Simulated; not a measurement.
# Cl2F8Rb2, PBE: a self-consistent calculation at fixed positions

Program: an electronic-structure code (development build), plane waves with its own PAW datasets. The cell is a known structure type with other elements put in, at an estimated volume. It was generated, and needn't be a real material.

## Input

Lengths are in Å, energies in eV and positions fractional. Keys for the starting density, mixing and convergence are left out.

```yaml
crystal:
  lattice:
    - [0.0, 6.280416, 0.0]
    - [6.280416, 0.0, 0.0]
    - [3.140208, 3.140208, -5.680656]
  atoms:
    - { symbol: Cl, position: [0.5, 0.0, 0.0] }
    - { symbol: Cl, position: [0.0, 0.5, 0.0] }
    - { symbol: F, position: [0.7652, 0.2652, 0.7676] }
    - { symbol: F, position: [0.2652, 0.4672, 0.7676] }
    - { symbol: F, position: [0.4672, 0.9672, 0.7676] }
    - { symbol: F, position: [0.9672, 0.7652, 0.7676] }
    - { symbol: F, position: [0.7348, 0.5328, 0.2324] }
    - { symbol: F, position: [0.2348, 0.7348, 0.2324] }
    - { symbol: F, position: [0.0328, 0.2348, 0.2324] }
    - { symbol: F, position: [0.5328, 0.0328, 0.2324] }
    - { symbol: Rb, position: [0.0, 0.0, 0.0] }
    - { symbol: Rb, position: [0.5, 0.5, 0.0] }
kpoints:
  mp_grid: { grid: [4, 4, 3], shift: [0.0, 0.0, 0.5] }
magnetization:
  spin_polarized: false
scf:
  occupations: { method: fermi_dirac }
  lower_state_search: "off"
hamiltonian:
  pseudopotentials: { kind: paw }
  xc: pbe
basis:
  ecutwfc: 420
```

## Result

- Free energy: -15154.0010 eV per cell, -1262.8334 eV per atom (its zero depends on the PAW datasets)
- Energy extrapolated to zero smearing: -15154.0010 eV per cell
- Valence electrons: 88
- k-points at the start of the run: 17
- Spin: not polarised

Electrons near each atom are the smooth valence density's integral over a sphere (radii in Å: Cl 1.28, F 0.96, Rb 1.40). The spheres may overlap, only waves up to 11 Å⁻¹ are summed, and the values aren't ionic charges.

| Atom | Electrons |
|---|---|
| Cl 1 | 6.40 |
| Cl 2 | 6.40 |
| F 3 | 6.62 |
| F 4 | 6.62 |
| F 5 | 6.62 |
| F 6 | 6.62 |
| F 7 | 6.62 |
| F 8 | 6.62 |
| F 9 | 6.62 |
| F 10 | 6.62 |
| Rb 11 | 7.53 |
| Rb 12 | 7.53 |

Long-wave Fourier components of the smooth valence density, as the integral over the cell of the density times exp(-iG·r), in electrons:

| h k l | d, Å | Re | Im |
|---|---|---|---|
| 0 0 1 | 5.681 | 30.4 | 0.00 |
| 1 1 1 | 4.441 | -15.0 | 0.00 |
| 1 -1 0 | 4.441 | -15.0 | 0.00 |
| 1 1 0 | 3.499 | 0.60 | 0.00 |
| 1 1 2 | 3.499 | 0.60 | 0.00 |
| 1 -1 1 | 3.499 | 0.60 | 0.00 |
| 1 -1 -1 | 3.499 | 0.60 | 0.00 |
| 0 2 1 | 3.140 | 2.36 | 0.00 |
| 2 0 1 | 3.140 | 2.36 | 0.00 |
| 0 0 2 | 2.840 | -27.1 | 0.00 |
| 0 2 0 | 2.748 | 11.4 | 0.00 |
| 0 2 2 | 2.748 | 11.4 | 0.00 |
| 2 0 0 | 2.748 | 11.4 | 0.00 |
| 2 0 2 | 2.748 | 11.4 | 0.00 |

This state isn't known to be the ground state.
